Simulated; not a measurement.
# V2, a composed functional: a self-consistent calculation at fixed positions

Program: an electronic-structure code (development build), plane waves with its own PAW datasets. The system is an isolated atom, molecule or cluster in a periodic box.

## Input

Lengths are in Å, energies in eV and positions fractional. Keys for the starting density, mixing and convergence are left out.

```yaml
crystal:
  lattice:
    - [11.697458, 0.0, 0.0]
    - [0.0, 10.065168, 0.0]
    - [0.0, 0.0, 14.15863]
  atoms:
    - { symbol: V, position: [0.143785, 0.075459, 0.602742] }
    - { symbol: V, position: [0.069997, 0.934092, 0.761646] }
kpoints:
  mp_grid: { grid: [1, 1, 1], shift: [0.0, 0.0, 0.0] }
magnetization:
  spin_polarized: false
scf:
  occupations: { method: fermi_dirac }
  lower_state_search: "off"
hamiltonian:
  pseudopotentials: { kind: paw }
  xc:
    exchange: { pbe: { weight: 1.0, kappa: 1.078, mu: 0.1682 } }
    correlation: pbe
basis:
  ecutwfc: 420
```

## Result

- Free energy: -5782.3596 eV per cell, -2891.1798 eV per atom (its zero depends on the PAW datasets)
- Energy extrapolated to zero smearing: -5781.9737 eV per cell
- Valence electrons: 26
- k-points at the start of the run: 1
- Spin: not polarised

Electrons near each atom are the smooth valence density's integral over a sphere (radii in Å: V 1.40). The spheres may overlap, only waves up to 11 Å⁻¹ are summed, and the values aren't ionic charges.

| Atom | Electrons |
|---|---|
| V 1 | 11.57 |
| V 2 | 11.57 |

Long-wave Fourier components of the smooth valence density, as its integral over the cell times exp(-iG·r), in electrons:

| h k l | d, Å | Re | Im |
|---|---|---|---|
| 0 0 1 | 14.159 | -9.21 | 20.3 |
| 1 0 0 | 11.697 | 19.0 | -15.1 |
| 0 1 0 | 10.065 | 22.3 | -0.67 |
| 1 0 1 | 9.018 | 5.71 | 22.8 |
| 1 0 -1 | 9.018 | -16.3 | -8.33 |
| 0 1 1 | 8.204 | -9.24 | 22.1 |
| 0 1 -1 | 8.204 | -6.34 | -12.9 |
| 1 1 0 | 7.630 | 14.3 | -12.0 |
| 1 -1 0 | 7.630 | 18.6 | -13.9 |
| 0 0 2 | 7.079 | -8.55 | -9.78 |
| 1 1 1 | 6.716 | 6.21 | 21.9 |
| 1 1 -1 | 6.716 | -8.44 | -4.00 |
| 1 -1 1 | 6.716 | 3.78 | 17.3 |
| 1 -1 -1 | 6.716 | -19.5 | -10.7 |

This state isn't known to be the ground state.
